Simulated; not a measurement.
# F6NaBi2Rh, r2SCAN: a self-consistent calculation at fixed positions

Program: an electronic-structure code (development build), plane waves with its own PAW datasets. The cell is a known structure type with other elements put in, then strained and with its atoms displaced. It was generated, and needn't be a real material.

## Input

Lengths are in Å, energies in eV and positions fractional. Keys for the starting density, mixing and convergence are left out.

```yaml
crystal:
  lattice:
    - [-0.049381, 4.391299, 4.36533]
    - [4.382193, 0.016728, 4.299221]
    - [4.366573, 4.309569, 0.032348]
  atoms:
    - { symbol: F, position: [0.762161, 0.225469, 0.228536] }
    - { symbol: F, position: [0.254283, 0.775277, 0.226293] }
    - { symbol: F, position: [0.233662, 0.763856, 0.784437] }
    - { symbol: F, position: [0.782329, 0.226005, 0.75978] }
    - { symbol: F, position: [0.250367, 0.22219, 0.760318] }
    - { symbol: F, position: [0.741692, 0.766022, 0.252102] }
    - { symbol: Na, position: [0.498925, 0.518816, 0.492891] }
    - { symbol: Bi, position: [0.245531, 0.248167, 0.262194] }
    - { symbol: Bi, position: [0.756179, 0.750003, 0.734261] }
    - { symbol: Rh, position: [0.995662, 0.003383, 0.996487] }
kpoints:
  mp_grid: { grid: [4, 4, 4], shift: [0.0, 0.5, 0.0] }
magnetization:
  spin_polarized: false
scf:
  occupations: { method: gaussian, width: 0.0135 }
  lower_state_search: "off"
hamiltonian:
  pseudopotentials: { kind: paw }
  xc: r2scan
basis:
  ecutwfc: 500
```

## Result

- Free energy: -37582.0591 eV per cell, -3758.2059 eV per atom (its zero depends on the PAW datasets)
- Energy extrapolated to zero smearing: -37582.0587 eV per cell
- Valence electrons: 98
- k-points at the start of the run: 32
- Spin: not polarised

Electrons near each atom are the smooth valence density's integral over a sphere (radii in Å: F 0.96, Na 1.40, Bi 1.40, Rh 1.40). The spheres may overlap, only waves up to 11 Å⁻¹ are summed, and the values aren't ionic charges.

| Atom | Electrons |
|---|---|
| F 1 | 6.69 |
| F 2 | 6.67 |
| F 3 | 6.70 |
| F 4 | 6.71 |
| F 5 | 6.68 |
| F 6 | 6.68 |
| Na 7 | 8.43 |
| Bi 8 | 12.46 |
| Bi 9 | 12.46 |
| Rh 10 | 16.34 |

Long-wave Fourier components of the smooth valence density, as its integral over the cell times exp(-iG·r), in electrons:

| h k l | d, Å | Re | Im |
|---|---|---|---|
| 1 0 0 | 5.101 | 8.91 | 0.19 |
| 1 1 1 | 5.026 | 11.5 | 0.92 |
| 0 1 0 | 4.998 | 11.6 | 0.77 |
| 0 0 1 | 4.975 | 8.07 | -0.14 |
| 0 1 1 | 4.399 | 12.7 | -0.34 |
| 1 0 1 | 4.341 | 12.4 | 1.28 |
| 1 1 0 | 4.315 | 12.2 | -2.45 |
| 1 -1 0 | 3.113 | 23.0 | 2.49 |
| 2 1 1 | 3.096 | 22.6 | 2.06 |
| 1 0 -1 | 3.092 | 22.6 | -3.52 |
| 1 2 1 | 3.069 | 22.9 | -2.83 |
| 1 1 2 | 3.067 | 23.1 | 1.28 |
| 0 1 -1 | 3.026 | 22.3 | -1.15 |
| 1 -1 -1 | 2.667 | -2.25 | -0.56 |

This state isn't known to be the ground state.
